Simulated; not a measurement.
# Tm2N2, PBEsol +U: a self-consistent calculation at fixed positions

Program: an electronic-structure code (development build), plane waves with its own PAW datasets. The cell is a known structure type with other elements put in, at an estimated volume. It was generated, and needn't be a real material.

## Input

Lengths are in Å, energies in eV and positions fractional. Keys for the starting density, mixing and convergence are left out.

```yaml
crystal:
  lattice:
    - [4.6236333, 2.31181665, 2.31181665]
    - [2.31181665, 4.6236333, 2.31181665]
    - [2.31181665, 2.31181665, 4.6236333]
  atoms:
    - { symbol: Tm, position: [0.0, 0.0, 0.0], spin: 2.0 }
    - { symbol: Tm, position: [0.5, 0.5, 0.5], spin: -2.0 }
    - { symbol: "N", position: [0.25, 0.25, 0.25] }
    - { symbol: "N", position: [0.75, 0.75, 0.75] }
kpoints:
  mp_grid: { grid: [6, 6, 6], shift: [0.5, 0.5, 0.5] }
magnetization:
  spin_polarized: true
scf:
  occupations: { method: fermi_dirac }
hamiltonian:
  pseudopotentials: { kind: paw }
  xc: pbesol
  hubbard:
    sites: [{ species: Tm, l: f, u_eff: 3.36 }]
    projectors: all-electron-ortho-atomic
basis:
  ecutwfc: 420
```

## Result

- Free energy: -26352.7528 eV per cell, -6588.1882 eV per atom (its zero depends on the PAW datasets)
- Energy extrapolated to zero smearing: -26352.7483 eV per cell
- Valence electrons: 56
- k-points at the start of the run: 108 (the crystal's symmetry wasn't imposed)
- Spin: collinear
- Total spin moment of the cell: about 0.0 μB

Electrons near each atom are the smooth valence density's integral over a sphere (radii in Å: Tm 1.40, N 1.02). The spheres may overlap, only waves up to 11 Å⁻¹ are summed, and the values aren't ionic charges. The spin moments are the program's own, from other spheres that don't overlap.

| Atom | Electrons | Spin moment, μB |
|---|---|---|
| Tm 1 | 21.19 | 1.92 |
| Tm 2 | 21.19 | -1.92 |
| N 3 | 4.98 | 0.00 |
| N 4 | 4.98 | 0.00 |

Long-wave Fourier components of the smooth valence density, as its integral over the cell times exp(-iG·r), in electrons:

| h k l | d, Å | Re | Im |
|---|---|---|---|
| 1 1 0 | 2.670 | 22.8 | 0.00 |
| 2 2 2 | 2.670 | 22.8 | 0.00 |
| 0 1 1 | 2.670 | 22.8 | 0.00 |
| 1 0 1 | 2.670 | 22.8 | 0.00 |
| 1 2 1 | 2.312 | 31.4 | 0.00 |
| 2 1 1 | 2.312 | 31.4 | 0.00 |
| 1 1 2 | 2.312 | 31.4 | 0.00 |
| 3 3 2 | 1.635 | 20.6 | 0.00 |
| 0 1 -1 | 1.635 | 20.6 | 0.00 |
| 2 3 3 | 1.635 | 20.6 | 0.00 |
| 3 2 3 | 1.635 | 20.6 | 0.00 |
| 1 0 -1 | 1.635 | 20.6 | 0.00 |
| 1 -1 0 | 1.635 | 20.6 | 0.00 |
| 3 3 4 | 1.394 | 12.7 | 0.00 |

This state isn't known to be the ground state. An open f shell has many self-consistent states, and a run often ends in a higher one.
